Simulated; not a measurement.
# O6Pb2TeMg, a composed functional: a self-consistent calculation at fixed positions

Program: an electronic-structure code (development build), plane waves with its own PAW datasets. The cell is strained, with displaced atoms. It was generated, and needn't be a real material.

## Input

Lengths are in Å, energies in eV and positions fractional. Keys for the starting density, mixing and convergence are left out.

```yaml
crystal:
  lattice:
    - [0.006269, 4.097373, 3.917594]
    - [4.129426, -0.059839, 3.983702]
    - [4.004757, 4.038812, 0.064831]
  atoms:
    - { symbol: O, position: [0.745317, 0.259291, 0.250388] }
    - { symbol: O, position: [0.262372, 0.747133, 0.264559] }
    - { symbol: O, position: [0.260992, 0.739959, 0.731965] }
    - { symbol: O, position: [0.751723, 0.257817, 0.737681] }
    - { symbol: O, position: [0.272934, 0.262487, 0.735884] }
    - { symbol: O, position: [0.722199, 0.735077, 0.274626] }
    - { symbol: Pb, position: [0.25389, 0.240188, 0.2442] }
    - { symbol: Pb, position: [0.748505, 0.754537, 0.751053] }
    - { symbol: Te, position: [0.512293, 0.489596, 0.521135] }
    - { symbol: Mg, position: [0.993646, 0.987761, 0.029511] }
kpoints:
  mp_grid: { grid: [2, 2, 2], shift: [0, 0, 0] }
magnetization:
  spin_polarized: false
scf:
  occupations: { method: fermi_dirac, width: 0.0312 }
hamiltonian:
  pseudopotentials: { kind: paw }
  xc:
    exchange: hjs_pbesol
    correlation: pbesol
    exx: { coeff: 0.334, omega: 0.236 }
basis:
  ecutwfc: 420
```

## Result

The hybrid ran on the mesh above. Its free energy and density were then corrected to a 4×4×4 mesh, by adding the change that a PBEsol run showed between the two meshes.

- Free energy: -35853.8378 eV per cell, -3585.3838 eV per atom (its zero depends on the PAW datasets)
- Valence electrons: 90
- k-points at the start of the run: 8
- Spin: not polarised

Electrons near each atom are the smooth valence density's integral over a sphere (radii in Å: O 0.95, Pb 1.40, Te 1.40, Mg 1.40). The spheres may overlap, only waves up to 11 Å⁻¹ are summed, and the values aren't ionic charges.

| Atom | Electrons |
|---|---|
| O 1 | 5.71 |
| O 2 | 5.70 |
| O 3 | 5.77 |
| O 4 | 5.78 |
| O 5 | 5.81 |
| O 6 | 5.87 |
| Pb 7 | 11.70 |
| Pb 8 | 11.70 |
| Te 9 | 15.66 |
| Mg 10 | 9.44 |

Long-wave Fourier components of the smooth valence density, as its integral over the cell times exp(-iG·r), in electrons:

| h k l | d, Å | Re | Im |
|---|---|---|---|
| 0 1 0 | 4.742 | -4.88 | -0.10 |
| 1 1 1 | 4.653 | -7.69 | 1.09 |
| 1 0 0 | 4.637 | -6.70 | 1.20 |
| 0 0 1 | 4.552 | -6.15 | 0.00 |
| 1 0 1 | 4.097 | 10.3 | -2.94 |
| 0 1 1 | 4.061 | 10.6 | -3.33 |
| 1 1 0 | 3.917 | 10.9 | -0.40 |
| 1 -1 0 | 2.927 | 21.3 | -1.34 |
| 1 2 1 | 2.866 | 21.1 | -1.15 |
| 1 1 2 | 2.843 | 20.6 | -4.19 |
| 2 1 1 | 2.832 | 21.0 | -0.82 |
| 0 1 -1 | 2.830 | 20.6 | 2.80 |
| 1 0 -1 | 2.774 | 20.6 | 1.65 |
| 1 -1 1 | 2.485 | -1.19 | 0.57 |

This state isn't known to be the ground state.
